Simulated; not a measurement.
# Mg4La4, r2SCAN: a self-consistent calculation at fixed positions

Program: an electronic-structure code (development build), plane waves with its own PAW datasets. The cell is strained, with displaced atoms. It was generated, and needn't be a real material.

## Input

Lengths are in Å, energies in eV and positions fractional. Keys for the starting density, mixing and convergence are left out.

```yaml
crystal:
  lattice:
    - [8.107825, 3.964807, -0.085421]
    - [0.055946, 7.817722, -0.150621]
    - [-0.005055, -0.075311, 4.119926]
  atoms:
    - { symbol: Mg, position: [0.99832, 0.022454, 0.047139] }
    - { symbol: Mg, position: [0.98522, 0.496214, 0.023581] }
    - { symbol: Mg, position: [0.495017, 0.261383, 0.042421] }
    - { symbol: Mg, position: [0.483202, 0.758396, 0.989266] }
    - { symbol: La, position: [0.252375, 0.084321, 0.486941] }
    - { symbol: La, position: [0.265747, 0.626862, 0.539294] }
    - { symbol: La, position: [0.752488, 0.406565, 0.491195] }
    - { symbol: La, position: [0.730185, 0.902126, 0.513501] }
kpoints:
  mp_grid: { grid: [3, 3, 5], shift: [0.5, 0.5, 0.5] }
magnetization:
  spin_polarized: false
scf:
  occupations: { method: fermi_dirac }
  lower_state_search: "off"
hamiltonian:
  pseudopotentials: { kind: paw }
  xc: r2scan
basis:
  ecutwfc: 500
```

## Result

- Free energy: -32764.6962 eV per cell, -4095.5870 eV per atom (its zero depends on the PAW datasets)
- Energy extrapolated to zero smearing: -32764.5617 eV per cell
- Valence electrons: 84
- k-points at the start of the run: 23
- Spin: not polarised

Electrons near each atom are the smooth valence density's integral over a sphere (radii in Å: Mg 1.40, La 1.40). The spheres may overlap, only waves up to 11 Å⁻¹ are summed, and the values aren't ionic charges.

| Atom | Electrons |
|---|---|
| Mg 1 | 8.88 |
| Mg 2 | 8.84 |
| Mg 3 | 8.86 |
| Mg 4 | 8.96 |
| La 5 | 8.21 |
| La 6 | 8.17 |
| La 7 | 8.18 |
| La 8 | 8.14 |

Long-wave Fourier components of the smooth valence density, as its integral over the cell times exp(-iG·r), in electrons:

| h k l | d, Å | Re | Im |
|---|---|---|---|
| 1 0 0 | 8.079 | -2.08 | -0.34 |
| 1 1 0 | 7.073 | 2.01 | -5.28 |
| 0 1 0 | 6.996 | 1.06 | 0.56 |
| 2 1 0 | 4.464 | -1.96 | -6.43 |
| 1 -1 0 | 4.406 | -2.16 | 0.30 |
| 0 0 1 | 4.118 | 7.51 | -4.01 |
| 2 0 0 | 4.040 | 8.32 | 3.93 |
| 1 2 0 | 3.906 | 9.82 | -0.41 |
| 1 0 -1 | 3.672 | 0.18 | 1.70 |
| 1 0 1 | 3.666 | 1.85 | -2.45 |
| 1 1 -1 | 3.614 | -0.52 | 0.10 |
| 0 1 -1 | 3.600 | 3.13 | -0.45 |
| 2 2 0 | 3.537 | -4.17 | -0.63 |
| 1 1 1 | 3.506 | 0.34 | -0.76 |

This state isn't known to be the ground state.
